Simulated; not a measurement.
# LuNaS2, PBE: a self-consistent calculation at fixed positions

Program: an electronic-structure code (development build), plane waves with its own PAW datasets. The cell is disordered. It was generated, and needn't be a real material.

## Input

Lengths are in Å, energies in eV and positions fractional. Keys for the starting density, mixing and convergence are left out.

```yaml
crystal:
  lattice:
    - [5.024849, 0.244709, -0.596936]
    - [-0.98122, 4.004309, -3.156925]
    - [0.658169, 1.279507, 3.729867]
  atoms:
    - { symbol: Lu, position: [0.22728, 0.222496, 0.15194] }
    - { symbol: Na, position: [0.568894, 0.66011, 0.821238] }
    - { symbol: S, position: [0.973781, 0.74286, 0.299335] }
    - { symbol: S, position: [0.762434, 0.14762, 0.719794] }
kpoints:
  mp_grid: { grid: [4, 4, 5], shift: [0.5, 0.0, 0.5] }
magnetization:
  spin_polarized: false
scf:
  occupations: { method: fermi_dirac }
  lower_state_search: "off"
hamiltonian:
  pseudopotentials: { kind: paw }
  xc: pbe
basis:
  ecutwfc: 420
```

## Result

- Free energy: -18025.2690 eV per cell, -4506.3173 eV per atom (its zero depends on the PAW datasets)
- Energy extrapolated to zero smearing: -18025.2411 eV per cell
- Valence electrons: 46
- k-points at the start of the run: 40
- Spin: not polarised

Electrons near each atom are the smooth valence density's integral over a sphere (radii in Å: Lu 1.40, Na 1.40, S 1.32). The spheres may overlap, only waves up to 11 Å⁻¹ are summed, and the values aren't ionic charges.

| Atom | Electrons |
|---|---|
| Lu 1 | 22.61 |
| Na 2 | 8.34 |
| S 3 | 5.21 |
| S 4 | 5.22 |

Long-wave Fourier components of the smooth valence density, as its integral over the cell times exp(-iG·r), in electrons:

| h k l | d, Å | Re | Im |
|---|---|---|---|
| 1 0 0 | 5.045 | 0.86 | -12.3 |
| 0 1 0 | 4.853 | 1.87 | -13.2 |
| 0 0 1 | 3.739 | 12.5 | -8.92 |
| 0 1 -1 | 3.636 | 14.3 | -4.75 |
| 1 -1 0 | 3.604 | 22.4 | 2.08 |
| 1 1 0 | 3.400 | -14.4 | -7.69 |
| 1 -1 1 | 3.079 | 4.80 | -9.56 |
| 1 0 1 | 3.070 | -20.9 | -19.2 |
| 1 0 -1 | 2.942 | 16.3 | 0.58 |
| 1 1 -1 | 2.836 | -11.4 | -22.6 |
| 0 1 1 | 2.562 | -14.0 | -10.9 |
| 2 0 0 | 2.523 | -10.9 | -8.31 |
| 0 2 -1 | 2.464 | -10.9 | -15.3 |
| 0 2 0 | 2.426 | -18.7 | -12.2 |

This state isn't known to be the ground state.
